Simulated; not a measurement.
# Cl2B2N2H10, PBE: a self-consistent calculation at fixed positions

Program: an electronic-structure code (development build), plane waves with its own PAW datasets. The cell is strained, with displaced atoms. It was generated, and needn't be a real material.

## Input

Lengths are in Å, energies in eV and positions fractional. Keys for the starting density, mixing and convergence are left out.

```yaml
crystal:
  lattice:
    - [3.35692, 2.991865, 0.005077]
    - [3.337647, -2.970054, 0.007301]
    - [-0.015312, 0.003113, -8.250495]
  atoms:
    - { symbol: Cl, position: [0.655219, 0.336948, 0.160278] }
    - { symbol: Cl, position: [0.361672, 0.653416, 0.654891] }
    - { symbol: B, position: [0.857863, 0.164772, 0.964868] }
    - { symbol: B, position: [0.118855, 0.827346, 0.461678] }
    - { symbol: "N", position: [0.116421, 0.927827, 0.047087] }
    - { symbol: "N", position: [0.883019, 0.12351, 0.557814] }
    - { symbol: H, position: [0.960387, 0.316354, 0.897534] }
    - { symbol: H, position: [0.054472, 0.690406, 0.417128] }
    - { symbol: H, position: [0.689039, 0.028032, 0.903871] }
    - { symbol: H, position: [0.32697, 0.984155, 0.417172] }
    - { symbol: H, position: [0.195938, 0.807473, 0.946156] }
    - { symbol: H, position: [0.814503, 0.202586, 0.446732] }
    - { symbol: H, position: [0.999273, 0.764786, 0.112324] }
    - { symbol: H, position: [0.00363, 0.274957, 0.613568] }
    - { symbol: H, position: [0.268319, 0.997919, 0.114754] }
    - { symbol: H, position: [0.730181, 0.02928, 0.600957] }
kpoints:
  mp_grid: { grid: [4, 4, 2], shift: [0.0, 0.0, 0.0] }
magnetization:
  spin_polarized: false
scf:
  occupations: { method: fermi_dirac }
  lower_state_search: "off"
hamiltonian:
  pseudopotentials: { kind: paw }
  xc: pbe
basis:
  ecutwfc: 420
```

## Result

- Free energy: -3398.8935 eV per cell, -212.4308 eV per atom (its zero depends on the PAW datasets)
- Energy extrapolated to zero smearing: -3398.8935 eV per cell
- Valence electrons: 40
- k-points at the start of the run: 20
- Spin: not polarised

Electrons near each atom are the smooth valence density's integral over a sphere (radii in Å: Cl 1.28, B 1.15, N 1.02, H 0.66). The spheres may overlap, only waves up to 11 Å⁻¹ are summed, and the values aren't ionic charges.

| Atom | Electrons |
|---|---|
| Cl 1 | 6.28 |
| Cl 2 | 6.25 |
| B 3 | 3.74 |
| B 4 | 3.55 |
| N 5 | 5.56 |
| N 6 | 5.60 |
| H 7 | 0.95 |
| H 8 | 1.20 |
| H 9 | 0.85 |
| H 10 | 0.74 |
| H 11 | 0.92 |
| H 12 | 0.96 |
| H 13 | 0.83 |
| H 14 | 0.92 |
| H 15 | 1.06 |
| H 16 | 1.15 |

Long-wave Fourier components of the smooth valence density, as its integral over the cell times exp(-iG·r), in electrons:

| h k l | d, Å | Re | Im |
|---|---|---|---|
| 0 0 1 | 8.251 | -0.21 | 0.27 |
| 1 0 0 | 4.467 | 5.51 | 0.48 |
| 0 1 0 | 4.438 | 6.04 | -1.42 |
| 0 0 2 | 4.125 | 8.97 | -11.0 |
| 1 0 -1 | 3.931 | -2.16 | 1.26 |
| 1 0 1 | 3.925 | 2.57 | 1.12 |
| 0 1 -1 | 3.913 | 3.92 | -2.05 |
| 0 1 1 | 3.903 | -1.61 | -2.67 |
| 1 1 0 | 3.347 | 18.9 | -1.08 |
| 1 1 -1 | 3.106 | -0.43 | -1.30 |
| 1 1 1 | 3.098 | 0.35 | -1.01 |
| 1 0 -2 | 3.033 | 7.88 | -2.19 |
| 1 0 2 | 3.028 | 8.45 | 1.47 |
| 0 1 -2 | 3.026 | 8.86 | -1.00 |

This state isn't known to be the ground state.
